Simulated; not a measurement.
# Ce2Ti10, PBE: a self-consistent calculation at fixed positions

Program: an electronic-structure code (development build), plane waves with its own PAW datasets. The cell is a known structure type with other elements put in, at an estimated volume. It was generated, and needn't be a real material.

## Input

Lengths are in Å, energies in eV and positions fractional. Keys for the starting density, mixing and convergence are left out.

```yaml
crystal:
  lattice:
    - [5.24196755, 0.0, 0.0]
    - [-2.62098378, 4.5396807, 0.0]
    - [0.0, 0.0, 8.42637907]
  atoms:
    - { symbol: Ce, position: [0.0, 0.0, 0.0] }
    - { symbol: Ce, position: [0.0, 0.0, 0.5] }
    - { symbol: Ti, position: [0.3333, 0.6667, 0.0] }
    - { symbol: Ti, position: [0.3333, 0.6667, 0.5] }
    - { symbol: Ti, position: [0.6666, 0.3333, 0.0] }
    - { symbol: Ti, position: [0.6666, 0.3333, 0.5] }
    - { symbol: Ti, position: [0.5, 0.0, 0.25] }
    - { symbol: Ti, position: [0.5, 0.0, 0.75] }
    - { symbol: Ti, position: [0.5, 0.5, 0.25] }
    - { symbol: Ti, position: [0.5, 0.5, 0.75] }
    - { symbol: Ti, position: [0.0, 0.5, 0.25] }
    - { symbol: Ti, position: [0.0, 0.5, 0.75] }
kpoints:
  mp_grid: { grid: [4, 4, 2], shift: [0.0, 0.0, 0.0] }
magnetization:
  spin_polarized: true
scf:
  occupations: { method: fermi_dirac }
hamiltonian:
  pseudopotentials: { kind: paw }
  xc: pbe
basis:
  ecutwfc: 420
```

## Result

- Free energy: -38141.8571 eV per cell, -3178.4881 eV per atom (its zero depends on the PAW datasets)
- Energy extrapolated to zero smearing: -38141.5119 eV per cell
- Valence electrons: 144
- k-points at the start of the run: 14
- Spin: collinear, with every site's spin moment under 0.01 μB

Electrons near each atom are the smooth valence density's integral over a sphere (radii in Å: Ce 1.40, Ti 1.40). The spheres may overlap, only waves up to 11 Å⁻¹ are summed, and the values aren't ionic charges.

| Atom | Electrons |
|---|---|
| Ce 1 | 9.57 |
| Ce 2 | 9.57 |
| Ti 3 | 11.41 |
| Ti 4 | 11.41 |
| Ti 5 | 11.41 |
| Ti 6 | 11.41 |
| Ti 7 | 11.40 |
| Ti 8 | 11.40 |
| Ti 9 | 11.40 |
| Ti 10 | 11.40 |
| Ti 11 | 11.40 |
| Ti 12 | 11.40 |

Long-wave Fourier components of the smooth valence density, as its integral over the cell times exp(-iG·r), in electrons:

| h k l | d, Å | Re | Im |
|---|---|---|---|
| 0 1 0 | 4.540 | -22.6 | 0.00 |
| 1 0 0 | 4.540 | -22.6 | -0.01 |
| 1 -1 0 | 4.540 | -22.6 | -0.01 |
| 0 0 2 | 4.213 | -3.83 | 0.00 |
| 0 1 2 | 3.088 | 9.68 | 0.00 |
| 0 1 -2 | 3.088 | 9.68 | 0.00 |
| 1 0 2 | 3.088 | 9.67 | 0.00 |
| 1 0 -2 | 3.088 | 9.67 | 0.00 |
| 1 -1 2 | 3.088 | 9.67 | 0.00 |
| 1 -1 -2 | 3.088 | 9.67 | 0.00 |
| 1 1 0 | 2.621 | 20.2 | 0.01 |
| 1 -2 0 | 2.621 | 20.2 | 0.01 |
| 2 -1 0 | 2.621 | 20.2 | 0.02 |
| 0 2 0 | 2.270 | 27.1 | 0.00 |

This state isn't known to be the ground state. An open f shell has many self-consistent states, and a run often ends in a higher one.
